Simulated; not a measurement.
# Co2C2O6, PBE: a self-consistent calculation at fixed positions

Program: an electronic-structure code (development build), plane waves with its own PAW datasets. The cell is a known structure type with other elements put in, at an estimated volume. It was generated, and needn't be a real material.

## Input

Lengths are in Å, energies in eV and positions fractional. Keys for the starting density, mixing and convergence are left out.

```yaml
crystal:
  lattice:
    - [2.311936, 4.004389, 0.0]
    - [-2.311936, 4.004389, 0.0]
    - [0.0, -2.669592, 5.0125]
  atoms:
    - { symbol: Co, position: [0.0, 0.0, 0.0] }
    - { symbol: Co, position: [0.5, 0.5, 0.5] }
    - { symbol: C, position: [0.25, 0.25, 0.75] }
    - { symbol: C, position: [0.75, 0.75, 0.25] }
    - { symbol: O, position: [0.523, 0.977, 0.75] }
    - { symbol: O, position: [0.25, 0.523, 0.75] }
    - { symbol: O, position: [0.977, 0.25, 0.75] }
    - { symbol: O, position: [0.477, 0.023, 0.25] }
    - { symbol: O, position: [0.75, 0.477, 0.25] }
    - { symbol: O, position: [0.023, 0.75, 0.25] }
kpoints:
  mp_grid: { grid: [5, 5, 4], shift: [0.0, 0.0, 0.0] }
magnetization:
  spin_polarized: false
scf:
  occupations: { method: fermi_dirac }
  lower_state_search: "off"
hamiltonian:
  pseudopotentials: { kind: paw }
  xc: pbe
basis:
  ecutwfc: 420
```

## Result

- Free energy: -14153.1355 eV per cell, -1415.3136 eV per atom (its zero depends on the PAW datasets)
- Energy extrapolated to zero smearing: -14152.9870 eV per cell
- Valence electrons: 78
- k-points at the start of the run: 33
- Spin: not polarised

Electrons near each atom are the smooth valence density's integral over a sphere (radii in Å: Co 1.39, C 1.06, O 0.95). The spheres may overlap, only waves up to 11 Å⁻¹ are summed, and the values aren't ionic charges.

| Atom | Electrons |
|---|---|
| Co 1 | 16.43 |
| Co 2 | 16.43 |
| C 3 | 6.25 |
| C 4 | 6.25 |
| O 5 | 6.00 |
| O 6 | 6.00 |
| O 7 | 6.00 |
| O 8 | 6.00 |
| O 9 | 6.00 |
| O 10 | 6.00 |

Long-wave Fourier components of the smooth valence density, as its integral over the cell times exp(-iG·r), in electrons:

| h k l | d, Å | Re | Im |
|---|---|---|---|
| 1 0 -1 | 3.534 | 15.3 | 0.00 |
| 0 1 -1 | 3.534 | 15.3 | 0.00 |
| 1 1 0 | 3.534 | 15.3 | 0.00 |
| 0 1 1 | 2.741 | 33.4 | 0.00 |
| 1 0 1 | 2.741 | 33.4 | 0.00 |
| 1 1 -2 | 2.741 | 33.4 | 0.00 |
| 0 0 2 | 2.506 | -3.87 | 0.00 |
| 2 1 -1 | 2.312 | 15.4 | 0.00 |
| 1 -1 0 | 2.312 | 15.4 | 0.00 |
| 1 2 -1 | 2.312 | 15.4 | 0.00 |
| 2 1 -2 | 2.099 | -14.6 | 0.00 |
| 1 2 -2 | 2.099 | 14.6 | 0.00 |
| 1 -1 1 | 2.099 | -14.6 | 0.00 |
| 1 -1 -1 | 2.099 | 14.6 | 0.00 |

This state isn't known to be the ground state.
